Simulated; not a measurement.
# O6Cr2, r2SCAN: a self-consistent calculation at fixed positions

Program: an electronic-structure code (development build), plane waves with its own PAW datasets. The cell is strained, with displaced atoms. It was generated, and needn't be a real material.

## Input

Lengths are in Å, energies in eV and positions fractional. Keys for the starting density, mixing and convergence are left out.

```yaml
crystal:
  lattice:
    - [2.3860392, 4.27713511, -0.08741524]
    - [2.44924129, -4.31250671, 0.10443377]
    - [-0.02040873, 0.12875878, -5.75176185]
  atoms:
    - { symbol: O, position: [0.15147857, 0.45126558, 0.73962259], spin: 0.0 }
    - { symbol: O, position: [0.45683217, 0.14101942, 0.26623068], spin: 0.0 }
    - { symbol: Cr, position: [0.91307197, 0.10271742, 0.74700957], spin: 3.0 }
    - { symbol: Cr, position: [0.09945656, 0.90653788, 0.25288991], spin: 3.0 }
    - { symbol: O, position: [0.8791465, 0.84977377, 0.99811846], spin: 0.0 }
    - { symbol: O, position: [0.89619856, 0.90903222, 0.49407569], spin: 0.0 }
    - { symbol: O, position: [0.65862818, 0.21529515, 0.74209523], spin: 0.0 }
    - { symbol: O, position: [0.2389821, 0.68566618, 0.25132754], spin: 0.0 }
kpoints:
  mp_grid: { grid: [4, 4, 3], shift: [0.5, 0.5, 0.0] }
magnetization:
  spin_polarized: true
scf:
  occupations: { method: fermi_dirac }
hamiltonian:
  pseudopotentials: { kind: paw }
  xc: r2scan
basis:
  ecutwfc: 500
```

## Result

- Free energy: -10170.2920 eV per cell, -1271.2865 eV per atom (its zero depends on the PAW datasets)
- Energy extrapolated to zero smearing: -10170.2897 eV per cell
- Valence electrons: 64
- k-points at the start of the run: 24
- Spin: collinear, with every site's spin moment under 0.01 μB

Electrons near each atom are the smooth valence density's integral over a sphere (radii in Å: O 0.95, Cr 1.40). The spheres may overlap, only waves up to 11 Å⁻¹ are summed, and the values aren't ionic charges.

| Atom | Electrons |
|---|---|
| O 1 | 5.80 |
| O 2 | 5.78 |
| Cr 3 | 16.65 |
| Cr 4 | 17.09 |
| O 5 | 5.67 |
| O 6 | 5.87 |
| O 7 | 5.64 |
| O 8 | 5.72 |

Long-wave Fourier components of the smooth valence density, as the integral over the cell of the density times exp(-iG·r), in electrons:

| h k l | d, Å | Re | Im |
|---|---|---|---|
| 0 0 1 | 5.747 | -1.67 | -0.16 |
| 1 -1 0 | 4.291 | 4.70 | -0.57 |
| 0 1 0 | 4.239 | 22.5 | 0.67 |
| 1 0 0 | 4.187 | 21.4 | -0.37 |
| 1 -1 1 | 3.514 | -23.9 | -0.56 |
| 0 1 -1 | 3.458 | -19.9 | 7.08 |
| 1 0 1 | 3.410 | -17.2 | 5.35 |
| 1 -1 -1 | 3.367 | 24.1 | -1.60 |
| 0 1 1 | 3.367 | 16.5 | -3.02 |
| 1 0 -1 | 3.358 | 16.6 | -4.05 |
| 0 0 2 | 2.874 | -26.1 | 0.35 |
| 1 -2 0 | 2.478 | 5.80 | -13.4 |
| 2 -1 0 | 2.447 | 9.16 | 12.8 |
| 1 -1 2 | 2.439 | 13.2 | 0.03 |

This state isn't known to be the ground state.
